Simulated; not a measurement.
# Nb2Br8, PBE0: a self-consistent calculation at fixed positions

Program: an electronic-structure code (development build), plane waves with its own PAW datasets. The cell is strained, with displaced atoms. It was generated, and needn't be a real material.

## Input

Lengths are in Å, energies in eV and positions fractional. Keys for the starting density, mixing and convergence are left out.

```yaml
crystal:
  lattice:
    - [0.041973, 7.22264, 0.006624]
    - [4.123386, -3.582897, 4.675252]
    - [4.505138, 3.633226, -4.654744]
  atoms:
    - { symbol: Nb, position: [0.201186, 0.984889, 0.032901] }
    - { symbol: Nb, position: [0.782801, 0.992019, 0.984875] }
    - { symbol: Br, position: [0.208391, 0.254008, 0.780041] }
    - { symbol: Br, position: [0.81435, 0.784907, 0.195991] }
    - { symbol: Br, position: [0.27959, 0.739205, 0.683861] }
    - { symbol: Br, position: [0.230524, 0.279816, 0.323309] }
    - { symbol: Br, position: [0.760312, 0.265468, 0.274985] }
    - { symbol: Br, position: [0.766962, 0.734359, 0.688393] }
    - { symbol: Br, position: [0.6871, 0.196755, 0.827719] }
    - { symbol: Br, position: [0.290764, 0.75372, 0.198864] }
kpoints:
  mp_grid: { grid: [2, 2, 2], shift: [0, 0, 0] }
magnetization:
  spin_polarized: false
scf:
  occupations: { method: fermi_dirac, width: 0.0547 }
hamiltonian:
  pseudopotentials: { kind: paw }
  xc: pbe0
basis:
  ecutwfc: 420
```

## Result

The hybrid ran on the mesh above. Its free energy and density were then corrected to a 3×3×3 mesh, by adding the change that a PBE run showed between the two meshes.

- Free energy: -31395.2561 eV per cell, -3139.5256 eV per atom (its zero depends on the PAW datasets)
- Valence electrons: 82
- k-points at the start of the run: 8
- Spin: not polarised

Electrons near each atom are the smooth valence density's integral over a sphere (radii in Å: Nb 1.40, Br 1.40). The spheres may overlap, only waves up to 11 Å⁻¹ are summed, and the values aren't ionic charges.

| Atom | Electrons |
|---|---|
| Nb 1 | 11.13 |
| Nb 2 | 11.18 |
| Br 3 | 6.05 |
| Br 4 | 6.33 |
| Br 5 | 6.06 |
| Br 6 | 6.08 |
| Br 7 | 6.14 |
| Br 8 | 6.14 |
| Br 9 | 6.13 |
| Br 10 | 6.05 |

Long-wave Fourier components of the smooth valence density, as its integral over the cell times exp(-iG·r), in electrons:

| h k l | d, Å | Re | Im |
|---|---|---|---|
| 0 0 1 | 6.445 | 21.0 | -1.46 |
| 0 1 0 | 6.230 | 22.0 | 1.71 |
| 1 0 0 | 5.718 | 5.94 | -0.25 |
| 1 -1 1 | 5.708 | -0.96 | 0.46 |
| 1 0 1 | 5.569 | 2.36 | 0.57 |
| 1 -1 0 | 5.505 | 4.20 | 3.10 |
| 0 1 -1 | 4.669 | 20.4 | 0.76 |
| 0 1 1 | 4.312 | 19.0 | 0.12 |
| 1 -1 2 | 3.615 | -1.81 | -1.59 |
| 2 -1 1 | 3.611 | -15.0 | 0.66 |
| 1 0 -1 | 3.602 | 5.32 | 4.52 |
| 1 1 0 | 3.542 | 4.07 | 2.53 |
| 1 -2 1 | 3.521 | 0.24 | -3.80 |
| 1 0 2 | 3.491 | -1.29 | -0.28 |

This state isn't known to be the ground state.
